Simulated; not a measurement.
# Zr6Al2Co, PBE: a self-consistent calculation at fixed positions

Program: an electronic-structure code (development build), plane waves with its own PAW datasets. The cell is a known structure type with other elements put in, at an estimated volume. It was generated, and needn't be a real material.

## Input

Lengths are in Å, energies in eV and positions fractional. Keys for the starting density, mixing and convergence are left out.

```yaml
crystal:
  lattice:
    - [7.80624, 0.0, 0.0]
    - [-3.90312, 6.760404, 0.0]
    - [0.0, 0.0, 3.311741]
  atoms:
    - { symbol: Zr, position: [0.2531, 0.0, 0.5] }
    - { symbol: Zr, position: [0.7469, 0.7469, 0.5] }
    - { symbol: Zr, position: [0.0, 0.2531, 0.5] }
    - { symbol: Al, position: [0.3333, 0.6667, 0.5] }
    - { symbol: Al, position: [0.6667, 0.3333, 0.5] }
    - { symbol: Co, position: [0.0, 0.0, 0.0] }
    - { symbol: Zr, position: [0.6035, 0.0, 0.0] }
    - { symbol: Zr, position: [0.3965, 0.3965, 0.0] }
    - { symbol: Zr, position: [0.0, 0.6035, 0.0] }
kpoints:
  mp_grid: { grid: [3, 3, 5], shift: [0.0, 0.0, 0.0] }
magnetization:
  spin_polarized: false
scf:
  occupations: { method: fermi_dirac }
  lower_state_search: "off"
hamiltonian:
  pseudopotentials: { kind: paw }
  xc: pbe
basis:
  ecutwfc: 420
```

## Result

- Free energy: -31307.3176 eV per cell, -3478.5908 eV per atom (its zero depends on the PAW datasets)
- Energy extrapolated to zero smearing: -31307.1433 eV per cell
- Valence electrons: 95
- k-points at the start of the run: 12
- Spin: not polarised

Electrons near each atom are the smooth valence density's integral over a sphere (radii in Å: Zr 1.40, Al 1.40, Co 1.39). The spheres may overlap, only waves up to 11 Å⁻¹ are summed, and the values aren't ionic charges.

| Atom | Electrons |
|---|---|
| Zr 1 | 10.18 |
| Zr 2 | 10.18 |
| Zr 3 | 10.18 |
| Al 4 | 2.30 |
| Al 5 | 2.30 |
| Co 6 | 17.04 |
| Zr 7 | 10.06 |
| Zr 8 | 10.06 |
| Zr 9 | 10.06 |

Long-wave Fourier components of the smooth valence density, as its integral over the cell times exp(-iG·r), in electrons:

| h k l | d, Å | Re | Im |
|---|---|---|---|
| 0 1 0 | 6.760 | 17.5 | 0.00 |
| 1 0 0 | 6.760 | 17.5 | 0.00 |
| 1 -1 0 | 6.760 | 17.5 | 0.00 |
| 1 1 0 | 3.903 | -1.63 | 1.09 |
| 1 -2 0 | 3.903 | -1.63 | 1.09 |
| 2 -1 0 | 3.903 | -1.63 | -1.09 |
| 0 2 0 | 3.380 | 16.1 | 0.00 |
| 2 0 0 | 3.380 | 16.1 | 0.00 |
| 2 -2 0 | 3.380 | 16.2 | 0.00 |
| 0 0 1 | 3.312 | 11.5 | 0.00 |
| 0 1 1 | 2.974 | 4.09 | 0.00 |
| 0 1 -1 | 2.974 | 4.09 | 0.00 |
| 1 0 1 | 2.974 | 4.09 | 0.00 |
| 1 0 -1 | 2.974 | 4.09 | 0.00 |

This state isn't known to be the ground state.
